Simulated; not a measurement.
# S6P2Ag2BiBa2Sb2, a composed functional: a self-consistent calculation at fixed positions

Program: an electronic-structure code (development build), plane waves with its own PAW datasets. The cell is a stack of two films. It was generated, and needn't be a real material.

## Input

Lengths are in Å, energies in eV and positions fractional. Keys for the starting density, mixing and convergence are left out.

```yaml
crystal:
  lattice:
    - [6.615772, 0.004221, 0.000169]
    - [-0.556272, -6.609083, 0.00041]
    - [0.000244, -0.000615, 9.593509]
  atoms:
    - { symbol: S, position: [0.66219, 0.962949, 0.326083] }
    - { symbol: S, position: [0.198224, 0.682135, 0.176008] }
    - { symbol: P, position: [0.796907, 0.201169, 0.22625] }
    - { symbol: P, position: [0.122943, 0.436238, 0.295281] }
    - { symbol: S, position: [0.815217, 0.43288, 0.355405] }
    - { symbol: S, position: [0.019486, 0.201674, 0.13838] }
    - { symbol: S, position: [0.555888, 0.306038, 0.07866] }
    - { symbol: S, position: [0.309351, 0.35023, 0.437996] }
    - { symbol: Ag, position: [0.602552, 0.655324, 0.119115] }
    - { symbol: Ag, position: [0.300872, 0.932623, 0.384635] }
    - { symbol: Bi, position: [0.627376, 0.461813, 0.701633] }
    - { symbol: Ba, position: [0.500256, 0.885825, 0.891925] }
    - { symbol: Ba, position: [0.032158, 0.313635, 0.895628] }
    - { symbol: Sb, position: [0.280237, 0.119732, 0.594972] }
    - { symbol: Sb, position: [0.979845, 0.81656, 0.782712] }
kpoints:
  mp_grid: { grid: [3, 3, 2], shift: [0.0, 0.0, 0.0] }
magnetization:
  spin_polarized: false
scf:
  occupations: { method: fermi_dirac }
  lower_state_search: "off"
hamiltonian:
  pseudopotentials: { kind: paw }
  xc:
    exchange: { pbe: { weight: 1.0, kappa: 0.885, mu: 0.2576 } }
    correlation: pbe
basis:
  ecutwfc: 420
```

## Result

- Free energy: -59706.6016 eV per cell, -3980.4401 eV per atom (its zero depends on the PAW datasets)
- Energy extrapolated to zero smearing: -59706.5115 eV per cell
- Valence electrons: 149
- k-points at the start of the run: 10
- Spin: not polarised

Electrons near each atom are the smooth valence density's integral over a sphere (radii in Å: S 1.32, P 1.39, Ag 1.40, Bi 1.40, Ba 1.40, Sb 1.40). The spheres may overlap, only waves up to 11 Å⁻¹ are summed, and the values aren't ionic charges.

| Atom | Electrons |
|---|---|
| S 1 | 5.52 |
| S 2 | 5.47 |
| P 3 | 6.39 |
| P 4 | 5.57 |
| S 5 | 5.68 |
| S 6 | 6.26 |
| S 7 | 5.38 |
| S 8 | 5.82 |
| Ag 9 | 18.06 |
| Ag 10 | 18.21 |
| Bi 11 | 12.79 |
| Ba 12 | 7.40 |
| Ba 13 | 7.52 |
| Sb 14 | 13.48 |
| Sb 15 | 13.07 |

Long-wave Fourier components of the smooth valence density, as its integral over the cell times exp(-iG·r), in electrons:

| h k l | d, Å | Re | Im |
|---|---|---|---|
| 0 0 1 | 9.594 | -0.24 | -10.3 |
| 0 1 0 | 6.609 | 3.90 | 4.19 |
| 1 0 0 | 6.592 | -14.3 | -7.78 |
| 0 1 1 | 5.443 | -13.7 | 13.4 |
| 0 1 -1 | 5.442 | -19.3 | 12.2 |
| 1 0 1 | 5.433 | -1.19 | 35.9 |
| 1 0 -1 | 5.433 | 5.20 | 15.4 |
| 1 -1 0 | 4.878 | 9.85 | -19.3 |
| 0 0 2 | 4.797 | -17.2 | -0.68 |
| 1 1 0 | 4.482 | -1.75 | -35.6 |
| 1 -1 -1 | 4.348 | -14.0 | 9.68 |
| 1 -1 1 | 4.348 | 28.0 | 41.3 |
| 1 1 1 | 4.061 | -7.82 | 2.72 |
| 1 1 -1 | 4.060 | 20.5 | 1.91 |

This state isn't known to be the ground state.
